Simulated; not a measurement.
# AgCrSe2, r2SCANh: a self-consistent calculation at fixed positions

Program: an electronic-structure code (development build), plane waves with its own PAW datasets. The cell is a crystal's, with a point defect. It was generated, and needn't be a real material.

## Input

Lengths are in Å, energies in eV and positions fractional. Keys for the starting density, mixing and convergence are left out.

```yaml
crystal:
  lattice:
    - [3.652403, 0.04357, 0.056677]
    - [-1.788469, 3.173377, -0.035388]
    - [-1.705011, 1.02767, 7.03652]
  atoms:
    - { symbol: Ag, position: [0.104693, 0.789964, 0.444827] }
    - { symbol: Cr, position: [0.687941, 0.315138, 0.153693], spin: 3.0 }
    - { symbol: Se, position: [0.330339, 0.743151, 0.790203] }
    - { symbol: Se, position: [0.984452, 0.024037, 0.98901] }
kpoints:
  mp_grid: { grid: [3, 3, 2], shift: [0, 0, 0] }
magnetization:
  spin_polarized: true
scf:
  occupations: { method: fermi_dirac }
hamiltonian:
  pseudopotentials: { kind: paw }
  xc: r2scanh
basis:
  ecutwfc: 500
```

## Result

The hybrid ran on the mesh above. Its free energy and density were then corrected to a 6×6×3 mesh, by adding the change that an r2SCAN run showed between the two meshes.

- Free energy: -21938.5663 eV per cell, -5484.6416 eV per atom (its zero depends on the PAW datasets)
- Valence electrons: 65
- k-points at the start of the run: 10
- Spin: collinear
- Total spin moment of the cell: about 3.7 μB

Electrons near each atom are the smooth valence density's integral over a sphere (radii in Å: Ag 1.40, Cr 1.40, Se 1.40). The spheres may overlap, only waves up to 11 Å⁻¹ are summed, and the values aren't ionic charges. The spin moments are the program's own, from other spheres that don't overlap.

| Atom | Electrons | Spin moment, μB |
|---|---|---|
| Ag 1 | 18.02 | 0.01 |
| Cr 2 | 13.28 | 3.48 |
| Se 3 | 15.16 | 0.04 |
| Se 4 | 15.42 | -0.10 |

Long-wave Fourier components of the smooth valence density, as the integral over the cell of the density times exp(-iG·r), in electrons:

| h k l | d, Å | Re | Im |
|---|---|---|---|
| 0 0 1 | 7.065 | 9.18 | -1.19 |
| 0 0 2 | 3.532 | 8.52 | 6.63 |
| 1 0 0 | 3.178 | 12.4 | -7.81 |
| 0 1 0 | 3.161 | 9.98 | 13.3 |
| 1 -1 -1 | 3.091 | 24.7 | 12.5 |
| 0 1 1 | 3.054 | -7.88 | -13.3 |
| 1 0 -1 | 3.045 | -15.8 | 16.0 |
| 1 -1 0 | 3.032 | -10.3 | -10.1 |
| 1 0 1 | 2.771 | 11.2 | 5.66 |
| 0 1 -1 | 2.742 | 17.7 | -16.5 |
| 1 -1 -2 | 2.666 | 17.5 | -7.95 |
| 1 -1 1 | 2.558 | -5.40 | 8.68 |
| 0 1 2 | 2.545 | -5.44 | 6.92 |
| 1 0 -2 | 2.525 | 5.80 | -7.08 |

This state isn't known to be the ground state. The atoms' spin moments are those before the correction to the finer mesh.
